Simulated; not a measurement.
# NAuLi3, r2SCAN: a self-consistent calculation at fixed positions

Program: an electronic-structure code (development build), plane waves with its own PAW datasets. The cell is a known structure type with other elements put in, then strained and with its atoms displaced. It was generated, and needn't be a real material.

## Input

Lengths are in Å, energies in eV and positions fractional. Keys for the starting density, mixing and convergence are left out.

```yaml
crystal:
  lattice:
    - [3.920971, 0.003441, 0.015529]
    - [0.003441, 3.945585, 0.000525]
    - [0.015529, 0.000525, 3.93232]
  atoms:
    - { symbol: "N", position: [0.484855, 0.415503, 0.445019] }
    - { symbol: Au, position: [0.941373, 0.962592, 0.0252] }
    - { symbol: Li, position: [0.001291, 0.505821, 0.43855] }
    - { symbol: Li, position: [0.606386, 0.974915, 0.508229] }
    - { symbol: Li, position: [0.512052, 0.510562, 0.060002] }
kpoints:
  mp_grid: { grid: [5, 5, 5], shift: [0.5, 0.5, 0.5] }
magnetization:
  spin_polarized: false
scf:
  occupations: { method: fermi_dirac }
  lower_state_search: "off"
hamiltonian:
  pseudopotentials: { kind: paw }
  xc: r2scan
basis:
  ecutwfc: 500
```

## Result

- Free energy: -14163.3004 eV per cell, -2832.6601 eV per atom (its zero depends on the PAW datasets)
- Energy extrapolated to zero smearing: -14163.2612 eV per cell
- Valence electrons: 33
- k-points at the start of the run: 63
- Spin: not polarised

Electrons near each atom are the smooth valence density's integral over a sphere (radii in Å: N 1.02, Au 1.40, Li 1.40). The spheres may overlap, only waves up to 11 Å⁻¹ are summed, and the values aren't ionic charges.

| Atom | Electrons |
|---|---|
| N 1 | 4.71 |
| Au 2 | 17.89 |
| Li 3 | 3.46 |
| Li 4 | 3.72 |
| Li 5 | 4.24 |

Long-wave Fourier components of the smooth valence density, as its integral over the cell times exp(-iG·r), in electrons:

| h k l | d, Å | Re | Im |
|---|---|---|---|
| 0 1 0 | 3.946 | 8.05 | 1.80 |
| 0 0 1 | 3.932 | 7.97 | -5.21 |
| 1 0 0 | 3.921 | 7.36 | 6.26 |
| 1 0 1 | 2.788 | 11.8 | 2.67 |
| 0 1 1 | 2.786 | 11.3 | 4.64 |
| 0 1 -1 | 2.785 | 11.5 | 3.17 |
| 1 1 0 | 2.784 | 10.0 | 8.93 |
| 1 -1 0 | 2.779 | 12.6 | 1.33 |
| 1 0 -1 | 2.766 | 10.6 | 3.82 |
| 1 1 1 | 2.278 | 10.7 | 0.54 |
| 1 -1 1 | 2.275 | 10.2 | -1.23 |
| 1 1 -1 | 2.266 | 8.26 | 4.30 |
| 1 -1 -1 | 2.264 | 10.6 | 3.15 |
| 0 2 0 | 1.973 | 11.5 | 4.98 |

This state isn't known to be the ground state.
